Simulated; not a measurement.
# Cd2As2I2, r2SCAN: a self-consistent calculation at fixed positions

Program: an electronic-structure code (development build), plane waves with its own PAW datasets. The cell is a known structure type with other elements put in, then strained and with its atoms displaced. It was generated, and needn't be a real material.

## Input

Lengths are in Å, energies in eV and positions fractional. Keys for the starting density, mixing and convergence are left out.

```yaml
crystal:
  lattice:
    - [5.502018, -0.011832, 0.022619]
    - [-0.011832, 5.372644, 0.024835]
    - [0.032786, 0.035996, 8.02929]
  atoms:
    - { symbol: Cd, position: [0.957989, 0.957253, 0.988042] }
    - { symbol: Cd, position: [0.466282, 0.473014, 0.995564] }
    - { symbol: As, position: [0.987559, 0.535423, 0.749682] }
    - { symbol: As, position: [0.444558, 0.057867, 0.203321] }
    - { symbol: I, position: [0.962538, 0.001544, 0.479633] }
    - { symbol: I, position: [0.424132, 0.53238, 0.492297] }
kpoints:
  mp_grid: { grid: [3, 4, 3], shift: [0.0, 0.5, 0.0] }
magnetization:
  spin_polarized: false
scf:
  occupations: { method: fermi_dirac, width: 0.0389 }
  lower_state_search: "off"
hamiltonian:
  pseudopotentials: { kind: paw }
  xc: r2scan
basis:
  ecutwfc: 500
```

## Result

- Free energy: -41317.8579 eV per cell, -6886.3096 eV per atom (its zero depends on the PAW datasets)
- Energy extrapolated to zero smearing: -41317.8417 eV per cell
- Valence electrons: 104
- k-points at the start of the run: 18
- Spin: not polarised

Electrons near each atom are the smooth valence density's integral over a sphere (radii in Å: Cd 1.40, As 1.40, I 1.40). The spheres may overlap, only waves up to 11 Å⁻¹ are summed, and the values aren't ionic charges.

| Atom | Electrons |
|---|---|
| Cd 1 | 18.47 |
| Cd 2 | 18.50 |
| As 3 | 13.52 |
| As 4 | 13.57 |
| I 5 | 14.95 |
| I 6 | 14.96 |

Long-wave Fourier components of the smooth valence density, as its integral over the cell times exp(-iG·r), in electrons:

| h k l | d, Å | Re | Im |
|---|---|---|---|
| 0 0 1 | 8.029 | 10.1 | -0.26 |
| 1 0 0 | 5.502 | 1.68 | -5.78 |
| 0 1 0 | 5.372 | -0.53 | 2.64 |
| 1 0 1 | 4.556 | -9.72 | 25.5 |
| 1 0 -1 | 4.521 | 0.48 | -20.3 |
| 0 1 1 | 4.484 | -4.25 | -25.3 |
| 0 1 -1 | 4.446 | 9.74 | 20.8 |
| 0 0 2 | 4.014 | 34.2 | 0.99 |
| 1 -1 0 | 3.852 | 32.3 | 0.18 |
| 1 1 0 | 3.835 | 28.1 | 21.4 |
| 1 1 1 | 3.477 | -0.41 | 6.49 |
| 1 -1 -1 | 3.474 | 10.1 | -8.56 |
| 1 -1 1 | 3.472 | 4.31 | -14.2 |
| 1 1 -1 | 3.444 | 2.83 | 8.35 |

This state isn't known to be the ground state.
